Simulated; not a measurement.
# BaP2Cd2, PBE: a self-consistent calculation at fixed positions

Program: an electronic-structure code (development build), plane waves with its own PAW datasets. The cell is a slab in vacuum. It was generated, and needn't be a real material.

## Input

Lengths are in Å, energies in eV and positions fractional. Keys for the starting density, mixing and convergence are left out.

```yaml
crystal:
  lattice:
    - [4.350977, 0.0, 0.0]
    - [2.223412, 7.466731, 0.0]
    - [0.0, 0.0, 20.20259039]
  atoms:
    - { symbol: Ba, position: [0.022475, 0.002195, 0.42073813] }
    - { symbol: P, position: [0.275435, 0.431616, 0.49942472] }
    - { symbol: P, position: [0.5735, 0.869208, 0.55045012] }
    - { symbol: Cd, position: [0.201987, 0.644281, 0.57926188] }
    - { symbol: Cd, position: [0.752115, 0.580386, 0.47877271] }
kpoints:
  mp_grid: { grid: [4, 3, 1], shift: [0.5, 0.0, 0.0] }
magnetization:
  spin_polarized: false
scf:
  occupations: { method: fermi_dirac }
  lower_state_search: "off"
hamiltonian:
  pseudopotentials: { kind: paw }
  xc: pbe
efield:
  axis: 3
  dipole_correction: true
basis:
  ecutwfc: 420
```

## Result

- Free energy: -23967.9417 eV per cell, -4793.5883 eV per atom (its zero depends on the PAW datasets)
- Energy extrapolated to zero smearing: -23967.8869 eV per cell
- Valence electrons: 60
- k-points at the start of the run: 6
- Spin: not polarised

Electrons near each atom are the smooth valence density's integral over a sphere (radii in Å: Ba 1.40, P 1.39, Cd 1.40). The spheres may overlap, only waves up to 11 Å⁻¹ are summed, and the values aren't ionic charges.

| Atom | Electrons |
|---|---|
| Ba 1 | 7.28 |
| P 2 | 4.63 |
| P 3 | 4.19 |
| Cd 4 | 18.82 |
| Cd 5 | 18.94 |

Long-wave Fourier components of the smooth valence density, as its integral over the cell times exp(-iG·r), in electrons:

| h k l | d, Å | Re | Im |
|---|---|---|---|
| 0 0 1 | 20.203 | -55.1 | 3.80 |
| 0 0 2 | 10.101 | 42.3 | -6.44 |
| 0 1 0 | 7.467 | -20.6 | 24.8 |
| 0 1 1 | 7.004 | 13.5 | -28.4 |
| 0 1 -1 | 7.004 | 26.8 | -16.7 |
| 0 0 3 | 6.734 | -25.6 | 6.79 |
| 0 1 2 | 6.004 | -7.31 | 25.9 |
| 0 1 -2 | 6.004 | -29.8 | 7.33 |
| 0 0 4 | 5.051 | 9.95 | -4.30 |
| 0 1 3 | 5.001 | 3.54 | -17.5 |
| 0 1 -3 | 5.001 | 28.2 | 0.15 |
| 1 1 0 | 4.184 | 2.62 | 0.32 |
| 0 1 4 | 4.184 | -2.63 | 5.84 |
| 0 1 -4 | 4.184 | -22.1 | -3.77 |

This state isn't known to be the ground state.
